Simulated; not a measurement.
# K2CdGeF6, Hartree-Fock: a self-consistent calculation at fixed positions

Program: an electronic-structure code (development build), plane waves with its own PAW datasets. The cell is a known structure type with other elements put in, then strained and with its atoms displaced. It was generated, and needn't be a real material.

## Input

Lengths are in Å, energies in eV and positions fractional. Keys for the starting density, mixing and convergence are left out.

```yaml
crystal:
  lattice:
    - [-0.008518, 4.115604, 4.070769]
    - [4.056626, -0.00519, 4.067441]
    - [4.09912, 4.15477, -0.047683]
  atoms:
    - { symbol: K, position: [0.248924, 0.254386, 0.251916] }
    - { symbol: K, position: [0.73208, 0.755648, 0.757132] }
    - { symbol: Cd, position: [0.496317, 0.499817, 0.502176] }
    - { symbol: Ge, position: [0.992731, 0.013752, 0.991643] }
    - { symbol: F, position: [0.775712, 0.213214, 0.249029] }
    - { symbol: F, position: [0.229595, 0.774175, 0.228755] }
    - { symbol: F, position: [0.247806, 0.764918, 0.764411] }
    - { symbol: F, position: [0.772974, 0.229285, 0.767617] }
    - { symbol: F, position: [0.238059, 0.243444, 0.760517] }
    - { symbol: F, position: [0.76513, 0.78238, 0.221434] }
kpoints:
  mp_grid: { grid: [2, 2, 2], shift: [0, 0, 0] }
magnetization:
  spin_polarized: false
scf:
  occupations: { method: gaussian, width: 0.1668 }
hamiltonian:
  pseudopotentials: { kind: paw }
  xc: hf
total_charge: 1
basis:
  ecutwfc: 420
```

## Result

The hybrid ran on the mesh above. Its free energy and density were then corrected to a 4×4×4 mesh, by adding the change that a PBE run showed between the two meshes.

- Free energy: -20309.3807 eV per cell, -2030.9381 eV per atom (its zero depends on the PAW datasets)
- Valence electrons: 93
- k-points at the start of the run: 8
- Spin: not polarised

Electrons near each atom are the smooth valence density's integral over a sphere (radii in Å: K 1.40, Cd 1.40, Ge 1.40, F 0.96). The spheres may overlap, only waves up to 11 Å⁻¹ are summed, and the values aren't ionic charges.

| Atom | Electrons |
|---|---|
| K 1 | 7.79 |
| K 2 | 7.80 |
| Cd 3 | 18.64 |
| Ge 4 | 13.82 |
| F 5 | 6.86 |
| F 6 | 6.84 |
| F 7 | 6.85 |
| F 8 | 6.86 |
| F 9 | 6.86 |
| F 10 | 6.85 |

Long-wave Fourier components of the smooth valence density, as its integral over the cell times exp(-iG·r), in electrons:

| h k l | d, Å | Re | Im |
|---|---|---|---|
| 0 0 1 | 4.789 | -1.25 | 0.88 |
| 1 0 0 | 4.729 | -1.98 | -0.08 |
| 0 1 0 | 4.723 | 0.27 | -0.95 |
| 1 1 1 | 4.715 | -0.59 | -0.20 |
| 1 0 1 | 4.138 | 26.7 | -0.12 |
| 1 1 0 | 4.093 | 26.7 | 0.39 |
| 0 1 1 | 4.082 | 26.7 | -0.42 |
| 0 1 -1 | 2.925 | 22.0 | 1.79 |
| 1 1 2 | 2.918 | 21.8 | 1.45 |
| 1 0 -1 | 2.908 | 21.6 | 2.11 |
| 2 1 1 | 2.894 | 21.6 | 0.85 |
| 1 -1 0 | 2.894 | 21.9 | 4.64 |
| 1 2 1 | 2.872 | 21.8 | -0.04 |
| 1 0 2 | 2.505 | -5.28 | 1.44 |

This state isn't known to be the ground state.
